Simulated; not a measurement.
# CsO5, a composed functional: a self-consistent calculation at fixed positions

Program: an electronic-structure code (development build), plane waves with its own PAW datasets. The system is an isolated atom, molecule or cluster in a periodic box.

## Input

Lengths are in Å, energies in eV and positions fractional. Keys for the starting density, mixing and convergence are left out.

```yaml
crystal:
  lattice:
    - [17.294516, 0.0, 0.0]
    - [0.0, 17.294516, 0.0]
    - [0.0, 0.0, 17.294516]
  atoms:
    - { symbol: Cs, position: [0.5, 0.5, 0.5] }
    - { symbol: O, position: [0.656097768, 0.5, 0.5] }
    - { symbol: O, position: [0.421951116, 0.635184632, 0.5] }
    - { symbol: O, position: [0.421951116, 0.364815368, 0.5] }
    - { symbol: O, position: [0.5, 0.5, 0.656097768] }
    - { symbol: O, position: [0.5, 0.5, 0.343902232] }
kpoints:
  mp_grid: { grid: [1, 1, 1], shift: [0.0, 0.0, 0.0] }
magnetization:
  spin_polarized: false
scf:
  occupations: { method: fermi_dirac, width: 0.0689 }
  lower_state_search: "off"
hamiltonian:
  pseudopotentials: { kind: paw }
  xc:
    exchange: { pbe: { weight: 1.0, kappa: 0.714, mu: 0.1231 } }
    correlation: lyp
basis:
  ecutwfc: 420
```

## Result

- Free energy: -8340.5958 eV per cell, -1390.0993 eV per atom (its zero depends on the PAW datasets)
- Energy extrapolated to zero smearing: -8340.2541 eV per cell
- Valence electrons: 39
- k-points at the start of the run: 1
- Spin: not polarised

Electrons near each atom are the smooth valence density's integral over a sphere (radii in Å: Cs 1.40, O 0.95). The spheres may overlap, only waves up to 11 Å⁻¹ are summed, and the values aren't ionic charges.

| Atom | Electrons |
|---|---|
| Cs 1 | 6.53 |
| O 2 | 5.08 |
| O 3 | 5.08 |
| O 4 | 5.08 |
| O 5 | 5.08 |
| O 6 | 5.08 |

Long-wave Fourier components of the smooth valence density, as its integral over the cell times exp(-iG·r), in electrons:

| h k l | d, Å | Re | Im |
|---|---|---|---|
| 0 0 1 | 17.294 | -33.0 | 0.00 |
| 0 1 0 | 17.294 | -34.2 | 0.00 |
| 1 0 0 | 17.294 | -34.2 | -0.67 |
| 0 1 1 | 12.229 | 28.4 | 0.00 |
| 0 1 -1 | 12.229 | 28.4 | 0.00 |
| 1 0 1 | 12.229 | 28.3 | 0.66 |
| 1 0 -1 | 12.229 | 28.3 | 0.66 |
| 1 1 0 | 12.229 | 30.1 | -1.25 |
| 1 -1 0 | 12.229 | 30.1 | -1.25 |
| 1 1 1 | 9.985 | -24.3 | 1.24 |
| 1 1 -1 | 9.985 | -24.3 | 1.24 |
| 1 -1 1 | 9.985 | -24.3 | 1.24 |
| 1 -1 -1 | 9.985 | -24.3 | 1.24 |
| 0 0 2 | 8.647 | 20.4 | 0.00 |

This state isn't known to be the ground state.
